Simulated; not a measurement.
# Ag4FO5C2, a composed functional: a self-consistent calculation at fixed positions

Program: an electronic-structure code (development build), plane waves with its own PAW datasets. The cell is a crystal's, with a point defect. It was generated, and needn't be a real material.

## Input

Lengths are in Å, energies in eV and positions fractional. Keys for the starting density, mixing and convergence are left out.

```yaml
crystal:
  lattice:
    - [4.734113, -0.011724, 0.005155]
    - [-0.023073, 9.60141, 0.017419]
    - [-0.105744, 0.006202, 3.263387]
  atoms:
    - { symbol: Ag, position: [0.195581, 0.078942, 0.211107] }
    - { symbol: Ag, position: [0.775432, 0.581098, 0.774416] }
    - { symbol: Ag, position: [0.774614, 0.931952, 0.807261] }
    - { symbol: Ag, position: [0.23502, 0.41357, 0.223931] }
    - { symbol: F, position: [0.970272, 0.245823, 0.913744] }
    - { symbol: O, position: [0.02242, 0.748568, 0.115558] }
    - { symbol: O, position: [0.397202, 0.621562, 0.356652] }
    - { symbol: O, position: [0.636014, 0.133987, 0.68722] }
    - { symbol: O, position: [0.622077, 0.365465, 0.673495] }
    - { symbol: O, position: [0.379556, 0.861405, 0.305036] }
    - { symbol: C, position: [0.2528, 0.75071, 0.280193] }
    - { symbol: C, position: [0.718468, 0.250281, 0.729899] }
kpoints:
  mp_grid: { grid: [4, 2, 6], shift: [0.0, 0.5, 0.5] }
magnetization:
  spin_polarized: false
scf:
  occupations: { method: fermi_dirac, width: 0.0428 }
  lower_state_search: "off"
hamiltonian:
  pseudopotentials: { kind: paw }
  xc: { exchange: b88, correlation: lyp }
basis:
  ecutwfc: 420
```

## Result

- Free energy: -34574.5821 eV per cell, -2881.2152 eV per atom (its zero depends on the PAW datasets)
- Energy extrapolated to zero smearing: -34574.5766 eV per cell
- Valence electrons: 121
- k-points at the start of the run: 24
- Spin: not polarised

Electrons near each atom are the smooth valence density's integral over a sphere (radii in Å: Ag 1.40, F 0.96, O 0.95, C 1.06). The spheres may overlap, only waves up to 11 Å⁻¹ are summed, and the values aren't ionic charges.

| Atom | Electrons |
|---|---|
| Ag 1 | 18.03 |
| Ag 2 | 17.99 |
| Ag 3 | 18.01 |
| Ag 4 | 18.01 |
| F 5 | 6.97 |
| O 6 | 6.08 |
| O 7 | 5.77 |
| O 8 | 6.13 |
| O 9 | 6.07 |
| O 10 | 6.05 |
| C 11 | 6.14 |
| C 12 | 6.63 |

Long-wave Fourier components of the smooth valence density, as its integral over the cell times exp(-iG·r), in electrons:

| h k l | d, Å | Re | Im |
|---|---|---|---|
| 0 1 0 | 9.601 | 0.77 | -2.72 |
| 0 2 0 | 4.801 | 15.7 | -1.31 |
| 1 0 0 | 4.732 | 7.16 | 1.68 |
| 1 -1 0 | 4.252 | 14.8 | 2.95 |
| 1 1 0 | 4.236 | -6.37 | -0.70 |
| 1 -2 0 | 3.378 | -6.04 | 5.11 |
| 1 2 0 | 3.362 | 0.52 | -1.36 |
| 0 0 1 | 3.264 | 11.3 | -0.33 |
| 0 3 0 | 3.200 | 3.84 | 0.93 |
| 0 1 1 | 3.093 | 2.77 | -1.60 |
| 0 1 -1 | 3.086 | 6.63 | -1.09 |
| 1 0 -1 | 2.727 | 74.3 | 3.36 |
| 0 2 1 | 2.704 | 3.05 | 2.96 |
| 0 2 -1 | 2.694 | -3.34 | 0.00 |

This state isn't known to be the ground state.
